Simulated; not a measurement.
# F6Ti2, PBE +U: a self-consistent calculation at fixed positions

Program: an electronic-structure code (development build), plane waves with its own PAW datasets. The cell matches entry 1540115 of the Crystallography Open Database, at 1.012 times its volume per atom.

## Input

Lengths are in Å, energies in eV and positions fractional. Keys for the starting density, mixing and convergence are left out.

```yaml
crystal:
  lattice:
    - [2.72752733, 1.57473568, 4.56515733]
    - [-2.72752733, 1.57473568, 4.56515733]
    - [0.0, -3.1494814, 4.56515733]
  atoms:
    - { symbol: F, position: [0.8103, 0.6897, 0.25] }
    - { symbol: F, position: [0.25, 0.8103, 0.6897] }
    - { symbol: F, position: [0.6897, 0.25, 0.8103] }
    - { symbol: F, position: [0.1897, 0.3103, 0.75] }
    - { symbol: F, position: [0.75, 0.1897, 0.3103] }
    - { symbol: F, position: [0.3103, 0.75, 0.1897] }
    - { symbol: Ti, position: [0.0, 0.0, 0.0] }
    - { symbol: Ti, position: [0.5, 0.5, 0.5] }
kpoints:
  mp_grid: { grid: [4, 4, 4], shift: [0.0, 0.0, 0.0] }
magnetization:
  spin_polarized: true
scf:
  occupations: { method: fermi_dirac }
hamiltonian:
  pseudopotentials: { kind: paw }
  xc: pbe
  hubbard:
    projectors: all-electron-ortho-atomic
    sites: [{ species: Ti, l: d, u_eff: 1.79 }]
basis:
  ecutwfc: 420
```

## Result

- Free energy: -9857.3400 eV per cell, -1232.1675 eV per atom (its zero depends on the PAW datasets)
- Energy extrapolated to zero smearing: -9857.3383 eV per cell
- Valence electrons: 66
- k-points at the start of the run: 36 (the crystal's symmetry wasn't imposed)
- Spin: collinear
- Total spin moment of the cell: about 2.0 μB

Electrons near each atom are the smooth valence density's integral over a sphere (radii in Å: F 0.96, Ti 1.40). The spheres may overlap, only waves up to 11 Å⁻¹ are summed, and the values aren't ionic charges. The spin moments are the program's own, from other spheres that don't overlap.

| Atom | Electrons | Spin moment, μB |
|---|---|---|
| F 1 | 6.76 | 0.00 |
| F 2 | 6.76 | 0.01 |
| F 3 | 6.76 | 0.00 |
| F 4 | 6.76 | 0.00 |
| F 5 | 6.76 | 0.01 |
| F 6 | 6.76 | 0.00 |
| Ti 7 | 11.48 | 0.72 |
| Ti 8 | 11.48 | 0.72 |

Long-wave Fourier components of the smooth valence density, as its integral over the cell times exp(-iG·r), in electrons:

| h k l | d, Å | Re | Im |
|---|---|---|---|
| 0 0 1 | 4.466 | -0.05 | 0.00 |
| 0 1 0 | 4.466 | 0.05 | 0.00 |
| 0 1 1 | 3.889 | 27.2 | 0.00 |
| 1 0 1 | 3.889 | 27.2 | 0.00 |
| 1 1 0 | 3.889 | 27.2 | 0.00 |
| 1 1 2 | 2.772 | 4.53 | 0.00 |
| 1 2 1 | 2.772 | 4.53 | 0.00 |
| 2 1 1 | 2.772 | 4.50 | 0.00 |
| 0 1 -1 | 2.728 | 1.51 | 0.00 |
| 1 0 -1 | 2.728 | 1.45 | 0.00 |
| 1 -1 0 | 2.728 | 1.45 | 0.00 |
| 2 1 2 | 2.370 | -0.16 | 0.00 |
| 2 2 1 | 2.370 | 0.16 | 0.00 |
| 0 1 2 | 2.341 | 13.1 | 0.00 |

This state isn't known to be the ground state.
